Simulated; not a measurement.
# Li3SmBi2, PBE: a self-consistent calculation at fixed positions

Program: an electronic-structure code (development build), plane waves with its own PAW datasets. The cell is strained, with displaced atoms. It was generated, and needn't be a real material.

## Input

Lengths are in Å, energies in eV and positions fractional. Keys for the starting density, mixing and convergence are left out.

```yaml
crystal:
  lattice:
    - [2.357158, 3.966787, 0.020518]
    - [-2.306587, 3.93759, 0.017285]
    - [0.005131, 0.034633, 7.223515]
  atoms:
    - { symbol: Li, position: [0.290436, 0.34305, 0.663723] }
    - { symbol: Li, position: [0.689398, 0.693262, 0.309263] }
    - { symbol: Li, position: [0.996015, 0.000396, 0.528983] }
    - { symbol: Sm, position: [0.006192, 0.000285, 0.015238] }
    - { symbol: Bi, position: [0.33347, 0.31916, 0.208842] }
    - { symbol: Bi, position: [0.665238, 0.714414, 0.782987] }
kpoints:
  mp_grid: { grid: [5, 5, 3], shift: [0.0, 0.0, 0.5] }
magnetization:
  spin_polarized: false
scf:
  occupations: { method: fermi_dirac }
  lower_state_search: "off"
hamiltonian:
  pseudopotentials: { kind: paw }
  xc: pbe
basis:
  ecutwfc: 420
```

## Result

- Free energy: -33650.4941 eV per cell, -5608.4157 eV per atom (its zero depends on the PAW datasets)
- Energy extrapolated to zero smearing: -33650.0889 eV per cell
- Valence electrons: 55
- k-points at the start of the run: 38
- Spin: not polarised

Electrons near each atom are the smooth valence density's integral over a sphere (radii in Å: Li 1.40, Sm 1.40, Bi 1.40). The spheres may overlap, only waves up to 11 Å⁻¹ are summed, and the values aren't ionic charges.

| Atom | Electrons |
|---|---|
| Li 1 | 2.75 |
| Li 2 | 2.78 |
| Li 3 | 2.49 |
| Sm 4 | 13.83 |
| Bi 5 | 13.10 |
| Bi 6 | 13.05 |

Long-wave Fourier components of the smooth valence density, as its integral over the cell times exp(-iG·r), in electrons:

| h k l | d, Å | Re | Im |
|---|---|---|---|
| 0 0 1 | 7.223 | 15.2 | -0.91 |
| 1 0 0 | 4.039 | 1.33 | -0.49 |
| 0 1 0 | 3.994 | 4.50 | 0.92 |
| 1 1 0 | 3.952 | -3.36 | 1.10 |
| 0 0 2 | 3.612 | -7.63 | -3.98 |
| 1 0 1 | 3.534 | -5.91 | -0.97 |
| 1 0 -1 | 3.516 | 18.5 | -0.10 |
| 0 1 1 | 3.501 | -6.39 | 0.75 |
| 0 1 -1 | 3.490 | 21.0 | -1.00 |
| 1 1 1 | 3.481 | 17.2 | -1.87 |
| 1 1 -1 | 3.453 | -4.42 | 1.68 |
| 1 0 2 | 2.700 | 8.13 | -2.76 |
| 1 0 -2 | 2.684 | 24.0 | 0.96 |
| 0 1 2 | 2.684 | 5.78 | -2.07 |

This state isn't known to be the ground state.
